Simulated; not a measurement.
# F6KRb2Bi, r2SCAN with spin-orbit coupling: a self-consistent calculation at fixed positions

Program: an electronic-structure code (development build), plane waves with its own PAW datasets. The cell is strained, with displaced atoms. It was generated, and needn't be a real material.

## Input

Lengths are in Å, energies in eV and positions fractional. Keys for the starting density, mixing and convergence are left out.

```yaml
crystal:
  lattice:
    - [-0.198452, 4.702479, 4.715457]
    - [4.780079, -0.033772, 4.550778]
    - [4.820641, 4.578361, -0.074334]
  atoms:
    - { symbol: F, position: [0.757735, 0.241951, 0.272423] }
    - { symbol: F, position: [0.240239, 0.766298, 0.233532] }
    - { symbol: F, position: [0.216933, 0.795969, 0.741621] }
    - { symbol: F, position: [0.73646, 0.251691, 0.7861] }
    - { symbol: F, position: [0.234866, 0.265311, 0.808891] }
    - { symbol: F, position: [0.735704, 0.782773, 0.19514] }
    - { symbol: K, position: [0.512897, 0.455054, 0.539938] }
    - { symbol: Rb, position: [0.218761, 0.290405, 0.261226] }
    - { symbol: Rb, position: [0.776284, 0.755335, 0.777571] }
    - { symbol: Bi, position: [0.970677, 0.060564, 0.97569] }
kpoints:
  mp_grid: { grid: [3, 4, 4], shift: [0.5, 0.0, 0.0] }
magnetization:
  noncollinear: true
  spin_orbit: true
scf:
  occupations: { method: fermi_dirac }
hamiltonian:
  pseudopotentials: { kind: paw_fr }
  xc: r2scan
basis:
  ecutwfc: 500
```

## Result

- Free energy: -25334.1103 eV per cell, -2533.4110 eV per atom (its zero depends on the PAW datasets)
- Energy extrapolated to zero smearing: -25334.1103 eV per cell
- Valence electrons: 84
- k-points at the start of the run: 26
- Spin: spinor wavefunctions, with every site's spin moment under 0.01 μB

Electrons near each atom are the smooth valence density's integral over a sphere (radii in Å: F 0.96, K 1.40, Rb 1.40, Bi 1.40). The spheres may overlap, only waves up to 11 Å⁻¹ are summed, and the values aren't ionic charges.

| Atom | Electrons |
|---|---|
| F 1 | 6.70 |
| F 2 | 6.67 |
| F 3 | 6.67 |
| F 4 | 6.80 |
| F 5 | 6.73 |
| F 6 | 6.69 |
| K 7 | 8.03 |
| Rb 8 | 7.43 |
| Rb 9 | 7.44 |
| Bi 10 | 12.67 |

Long-wave Fourier components of the smooth valence density, as its integral over the cell times exp(-iG·r), in electrons:

| h k l | d, Å | Re | Im |
|---|---|---|---|
| 1 0 0 | 5.656 | 8.35 | 2.77 |
| 0 0 1 | 5.463 | 10.8 | 3.15 |
| 0 1 0 | 5.403 | 5.99 | -6.24 |
| 1 1 1 | 5.357 | -0.55 | 0.44 |
| 0 1 1 | 4.893 | 17.9 | -0.38 |
| 1 1 0 | 4.665 | 18.1 | 1.29 |
| 1 0 1 | 4.655 | 16.7 | 3.89 |
| 1 0 -1 | 3.463 | 12.9 | 1.50 |
| 1 -1 0 | 3.428 | 10.6 | 3.25 |
| 2 1 1 | 3.325 | 11.5 | -2.27 |
| 1 1 2 | 3.319 | 9.05 | -2.21 |
| 1 2 1 | 3.296 | 11.0 | -2.15 |
| 0 1 -1 | 3.266 | 10.5 | -1.14 |
| 1 -1 -1 | 2.999 | -0.15 | 3.18 |

This state isn't known to be the ground state.
